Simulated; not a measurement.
# Bi2Cd2I2Tb4, PBE: a self-consistent calculation at fixed positions

Program: an electronic-structure code (development build), plane waves with its own PAW datasets. The cell is a known structure type with other elements put in, at an estimated volume. It was generated, and needn't be a real material.

## Input

Lengths are in Å, energies in eV and positions fractional. Keys for the starting density, mixing and convergence are left out.

```yaml
crystal:
  lattice:
    - [0.0, 4.205991, 0.0]
    - [6.852294, -2.102995, 0.0]
    - [0.157072, 0.0, -10.225815]
  atoms:
    - { symbol: Bi, position: [0.28679, 0.57358, 0.31286] }
    - { symbol: Bi, position: [0.71321, 0.42642, 0.68714] }
    - { symbol: Cd, position: [0.0, 0.0, 0.5] }
    - { symbol: Cd, position: [0.0, 0.0, 0.0] }
    - { symbol: I, position: [0.36088, 0.72176, 0.9234] }
    - { symbol: I, position: [0.63912, 0.27824, 0.0766] }
    - { symbol: Tb, position: [0.92128, 0.84256, 0.25835] }
    - { symbol: Tb, position: [0.07872, 0.15744, 0.74165] }
    - { symbol: Tb, position: [0.35803, 0.71606, 0.55798] }
    - { symbol: Tb, position: [0.64197, 0.28394, 0.44202] }
kpoints:
  mp_grid: { grid: [5, 3, 2], shift: [0.5, 0.5, 0.0] }
magnetization:
  spin_polarized: false
scf:
  occupations: { method: cold, width: 0.0656 }
  lower_state_search: "off"
hamiltonian:
  pseudopotentials: { kind: paw }
  xc: pbe
basis:
  ecutwfc: 420
```

## Result

- Free energy: -96080.6718 eV per cell, -9608.0672 eV per atom (its zero depends on the PAW datasets)
- Energy extrapolated to zero smearing: -96080.6697 eV per cell
- Valence electrons: 180
- k-points at the start of the run: 16
- Spin: not polarised

Electrons near each atom are the smooth valence density's integral over a sphere (radii in Å: Bi 1.40, Cd 1.40, I 1.40, Tb 1.40). The spheres may overlap, only waves up to 11 Å⁻¹ are summed, and the values aren't ionic charges.

| Atom | Electrons |
|---|---|
| Bi 1 | 13.22 |
| Bi 2 | 13.22 |
| Cd 3 | 19.11 |
| Cd 4 | 18.87 |
| I 5 | 15.05 |
| I 6 | 15.05 |
| Tb 7 | 17.05 |
| Tb 8 | 17.05 |
| Tb 9 | 16.99 |
| Tb 10 | 16.99 |

Long-wave Fourier components of the smooth valence density, as its integral over the cell times exp(-iG·r), in electrons:

| h k l | d, Å | Re | Im |
|---|---|---|---|
| 0 0 1 | 10.226 | -17.9 | 0.00 |
| 0 1 0 | 6.851 | 19.1 | 0.00 |
| 0 1 1 | 5.733 | 22.1 | 0.00 |
| 0 1 -1 | 5.652 | -3.43 | 0.00 |
| 0 0 2 | 5.113 | 26.1 | 0.00 |
| 0 1 2 | 4.128 | 11.3 | 0.00 |
| 0 1 -2 | 4.068 | 33.8 | 0.00 |
| 1 0 0 | 4.021 | 17.9 | 0.00 |
| 1 -1 0 | 4.021 | 17.9 | 0.00 |
| 1 -1 -1 | 3.748 | 13.7 | 0.00 |
| 1 0 1 | 3.748 | 13.7 | 0.00 |
| 1 0 -1 | 3.736 | -8.41 | 0.00 |
| 1 -1 1 | 3.736 | -8.41 | 0.00 |
| 0 2 0 | 3.426 | -14.5 | 0.00 |

This state isn't known to be the ground state.
